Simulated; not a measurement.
# ReF2, PBE: a self-consistent calculation at fixed positions

Program: an electronic-structure code (development build), plane waves with its own PAW datasets. The cell is a known structure type with other elements put in, at an estimated volume. It was generated, and needn't be a real material.

## Input

Lengths are in Å, energies in eV and positions fractional. Keys for the starting density, mixing and convergence are left out.

```yaml
crystal:
  lattice:
    - [0.0, 2.535811, 2.535811]
    - [2.535811, 0.0, 2.535811]
    - [2.535811, 2.535811, 0.0]
  atoms:
    - { symbol: Re, position: [0.0, 0.0, 0.0] }
    - { symbol: F, position: [0.25, 0.25, 0.25] }
    - { symbol: F, position: [0.75, 0.75, 0.75] }
kpoints:
  mp_grid: { grid: [6, 6, 6], shift: [0.0, 0.0, 0.0] }
magnetization:
  spin_polarized: false
scf:
  occupations: { method: gaussian, width: 0.0533 }
  lower_state_search: "off"
hamiltonian:
  pseudopotentials: { kind: paw }
  xc: pbe
basis:
  ecutwfc: 420
```

## Result

- Free energy: -12478.8809 eV per cell, -4159.6270 eV per atom (its zero depends on the PAW datasets)
- Energy extrapolated to zero smearing: -12478.8790 eV per cell
- Valence electrons: 29
- k-points at the start of the run: 16
- Spin: not polarised

Electrons near each atom are the smooth valence density's integral over a sphere (radii in Å: Re 1.40, F 0.96). The spheres may overlap, only waves up to 11 Å⁻¹ are summed, and the values aren't ionic charges.

| Atom | Electrons |
|---|---|
| Re 1 | 13.60 |
| F 2 | 6.75 |
| F 3 | 6.75 |

Long-wave Fourier components of the smooth valence density, as its integral over the cell times exp(-iG·r), in electrons:

| h k l | d, Å | Re | Im |
|---|---|---|---|
| 0 0 1 | 2.928 | 8.02 | 0.00 |
| 0 1 0 | 2.928 | 8.02 | 0.00 |
| 1 0 0 | 2.928 | 8.02 | 0.00 |
| 1 1 1 | 2.928 | 8.02 | 0.00 |
| 0 1 1 | 2.536 | -2.82 | 0.00 |
| 1 0 1 | 2.536 | -2.82 | 0.00 |
| 1 1 0 | 2.536 | -2.82 | 0.00 |
| 0 1 -1 | 1.793 | 10.6 | 0.00 |
| 1 0 -1 | 1.793 | 10.6 | 0.00 |
| 1 1 2 | 1.793 | 10.6 | 0.00 |
| 1 2 1 | 1.793 | 10.6 | 0.00 |
| 1 -1 0 | 1.793 | 10.6 | 0.00 |
| 2 1 1 | 1.793 | 10.6 | 0.00 |
| 0 1 2 | 1.529 | 2.49 | 0.00 |

This state isn't known to be the ground state.
